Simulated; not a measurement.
# AuLu, a composed functional: a self-consistent calculation at fixed positions

Program: an electronic-structure code (development build), plane waves with its own PAW datasets. The cell is a known structure type with other elements put in, then strained and with its atoms displaced. It was generated, and needn't be a real material.

## Input

Lengths are in Å, energies in eV and positions fractional. Keys for the starting density, mixing and convergence are left out.

```yaml
crystal:
  lattice:
    - [3.544778, 0.056065, 0.021414]
    - [0.056065, 3.338446, 0.006635]
    - [0.021414, 0.006635, 3.581147]
  atoms:
    - { symbol: Au, position: [0.002269, 0.979562, 0.007109] }
    - { symbol: Lu, position: [0.51263, 0.500466, 0.496175] }
kpoints:
  mp_grid: { grid: [4, 4, 3], shift: [0, 0, 0] }
magnetization:
  spin_polarized: false
scf:
  occupations: { method: methfessel_paxton, width: 0.0534 }
hamiltonian:
  pseudopotentials: { kind: paw }
  xc:
    exchange: pbe
    correlation: pbe
    exx: { coeff: 0.198, omega: 0.165 }
basis:
  ecutwfc: 420
```

## Result

The hybrid ran on the mesh above. Its free energy and density were then corrected to a 5×5×5 mesh, by adding the change that a PBE run showed between the two meshes.

- Free energy: -27885.5189 eV per cell, -13942.7594 eV per atom (its zero depends on the PAW datasets)
- Valence electrons: 44
- k-points at the start of the run: 26
- Spin: not polarised

Electrons near each atom are the smooth valence density's integral over a sphere (radii in Å: Au 1.40, Lu 1.40). The spheres may overlap, only waves up to 11 Å⁻¹ are summed, and the values aren't ionic charges.

| Atom | Electrons |
|---|---|
| Au 1 | 17.99 |
| Lu 2 | 22.86 |

Long-wave Fourier components of the smooth valence density, as its integral over the cell times exp(-iG·r), in electrons:

| h k l | d, Å | Re | Im |
|---|---|---|---|
| 0 0 1 | 3.581 | -5.35 | -1.06 |
| 1 0 0 | 3.543 | -5.28 | 1.30 |
| 0 1 0 | 3.337 | -5.44 | 1.71 |
| 1 0 1 | 2.534 | 25.1 | -1.43 |
| 1 0 -1 | 2.504 | 24.8 | -1.27 |
| 1 1 0 | 2.470 | 24.5 | -0.15 |
| 0 1 1 | 2.446 | 24.3 | 1.10 |
| 0 1 -1 | 2.437 | 24.1 | 1.22 |
| 1 -1 0 | 2.391 | 23.7 | -2.43 |
| 1 1 1 | 2.044 | -5.69 | 1.25 |
| 1 1 -1 | 2.023 | -5.71 | 2.47 |
| 1 -1 1 | 1.993 | -5.79 | -0.63 |
| 1 -1 -1 | 1.983 | -5.64 | 0.58 |
| 0 0 2 | 1.790 | 16.7 | 0.02 |

This state isn't known to be the ground state.
